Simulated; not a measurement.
# B2Se2Hf2, Hartree-Fock: a self-consistent calculation at fixed positions

Program: an electronic-structure code (development build), plane waves with its own PAW datasets. The cell is a known structure type with other elements put in, at an estimated volume. It was generated, and needn't be a real material.

## Input

Lengths are in Å, energies in eV and positions fractional. Keys for the starting density, mixing and convergence are left out.

```yaml
crystal:
  lattice:
    - [3.422997, 0.0, 0.0]
    - [0.0, 3.422997, 0.0]
    - [0.0, 0.0, 7.779539]
  atoms:
    - { symbol: B, position: [0.0, 0.0, 0.0] }
    - { symbol: B, position: [0.5, 0.5, 0.0] }
    - { symbol: Se, position: [0.0, 0.5, 0.615] }
    - { symbol: Se, position: [0.5, 0.0, 0.385] }
    - { symbol: Hf, position: [0.0, 0.5, 0.269] }
    - { symbol: Hf, position: [0.5, 0.0, 0.731] }
kpoints:
  mp_grid: { grid: [3, 3, 1], shift: [0, 0, 0] }
magnetization:
  spin_polarized: false
scf:
  occupations: { method: fermi_dirac }
hamiltonian:
  pseudopotentials: { kind: paw }
  xc: hf
basis:
  ecutwfc: 420
```

## Result

The hybrid ran on the mesh above. Its free energy and density were then corrected to a 5×5×3 mesh, by adding the change that a PBE run showed between the two meshes.

- Free energy: -42356.2166 eV per cell, -7059.3694 eV per atom (its zero depends on the PAW datasets)
- Valence electrons: 90
- k-points at the start of the run: 3
- Spin: not polarised

Electrons near each atom are the smooth valence density's integral over a sphere (radii in Å: B 1.15, Se 1.40, Hf 1.40). The spheres may overlap, only waves up to 11 Å⁻¹ are summed, and the values aren't ionic charges.

| Atom | Electrons |
|---|---|
| B 1 | 2.37 |
| B 2 | 2.37 |
| Se 3 | 15.69 |
| Se 4 | 15.69 |
| Hf 5 | 24.01 |
| Hf 6 | 24.01 |

Long-wave Fourier components of the smooth valence density, as its integral over the cell times exp(-iG·r), in electrons:

| h k l | d, Å | Re | Im |
|---|---|---|---|
| 0 0 1 | 7.779 | -22.8 | 0.00 |
| 0 0 2 | 3.890 | -32.0 | 0.00 |
| 0 1 1 | 3.133 | 0.00 | 20.4 |
| 0 1 -1 | 3.133 | 0.00 | -20.4 |
| 1 0 1 | 3.133 | 0.00 | -20.4 |
| 1 0 -1 | 3.133 | 0.00 | 20.4 |
| 0 0 3 | 2.593 | 23.4 | 0.00 |
| 0 1 2 | 2.570 | 0.00 | 12.1 |
| 0 1 -2 | 2.570 | 0.00 | -12.1 |
| 1 0 2 | 2.570 | 0.00 | -12.1 |
| 1 0 -2 | 2.570 | 0.00 | 12.1 |
| 1 1 0 | 2.420 | -46.3 | 0.00 |
| 1 -1 0 | 2.420 | -46.3 | 0.00 |
| 1 1 1 | 2.311 | 18.4 | 0.00 |

This state isn't known to be the ground state.
